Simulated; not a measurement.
# SmO6MoTm2, PBE: a self-consistent calculation at fixed positions

Program: an electronic-structure code (development build), plane waves with its own PAW datasets. The cell is a known structure type with other elements put in, at an estimated volume. It was generated, and needn't be a real material.

## Input

Lengths are in Å, energies in eV and positions fractional. Keys for the starting density, mixing and convergence are left out.

```yaml
crystal:
  lattice:
    - [0.0, 5.739011, 0.0]
    - [5.739011, 0.0, 0.0]
    - [2.869505, 2.869505, -4.072376]
  atoms:
    - { symbol: Sm, position: [0.5, 0.5, 0.0] }
    - { symbol: O, position: [0.232, 0.232, 0.536] }
    - { symbol: O, position: [0.768, 0.768, 0.464] }
    - { symbol: Mo, position: [0.0, 0.0, 0.0] }
    - { symbol: Tm, position: [0.75, 0.25, 0.5] }
    - { symbol: Tm, position: [0.25, 0.75, 0.5] }
    - { symbol: O, position: [0.2341, 0.2341, 0.0] }
    - { symbol: O, position: [0.2341, 0.7659, 0.0] }
    - { symbol: O, position: [0.7659, 0.7659, 0.0] }
    - { symbol: O, position: [0.7659, 0.2341, 0.0] }
kpoints:
  mp_grid: { grid: [4, 4, 5], shift: [0.5, 0.5, 0.0] }
magnetization:
  spin_polarized: false
scf:
  occupations: { method: fermi_dirac }
  lower_state_search: "off"
hamiltonian:
  pseudopotentials: { kind: paw }
  xc: pbe
basis:
  ecutwfc: 420
```

## Result

- Free energy: -42433.3687 eV per cell, -4243.3369 eV per atom (its zero depends on the PAW datasets)
- Energy extrapolated to zero smearing: -42432.6921 eV per cell
- Valence electrons: 112
- k-points at the start of the run: 26
- Spin: not polarised

Electrons near each atom are the smooth valence density's integral over a sphere (radii in Å: Sm 1.40, O 0.95, Mo 1.40, Tm 1.40). The spheres may overlap, only waves up to 11 Å⁻¹ are summed, and the values aren't ionic charges.

| Atom | Electrons |
|---|---|
| Sm 1 | 14.34 |
| O 2 | 5.75 |
| O 3 | 5.75 |
| Mo 4 | 14.21 |
| Tm 5 | 20.73 |
| Tm 6 | 20.73 |
| O 7 | 5.75 |
| O 8 | 5.75 |
| O 9 | 5.75 |
| O 10 | 5.75 |

Long-wave Fourier components of the smooth valence density, as its integral over the cell times exp(-iG·r), in electrons:

| h k l | d, Å | Re | Im |
|---|---|---|---|
| 0 1 0 | 4.691 | 1.84 | 0.00 |
| 0 1 1 | 4.691 | 1.84 | 0.00 |
| 1 0 0 | 4.691 | 1.84 | 0.00 |
| 1 0 1 | 4.691 | 1.84 | 0.00 |
| 0 0 1 | 4.072 | -4.90 | 0.00 |
| 1 1 1 | 4.058 | -4.97 | 0.00 |
| 1 -1 0 | 4.058 | -4.97 | 0.00 |
| 1 1 2 | 2.874 | 38.1 | 0.00 |
| 1 1 0 | 2.874 | 38.1 | 0.00 |
| 1 -1 1 | 2.874 | 38.1 | 0.00 |
| 1 -1 -1 | 2.874 | 38.1 | 0.00 |
| 0 2 1 | 2.869 | 38.1 | 0.00 |
| 2 0 1 | 2.869 | 38.1 | 0.00 |
| 0 1 2 | 2.454 | -1.94 | 0.00 |

This state isn't known to be the ground state.
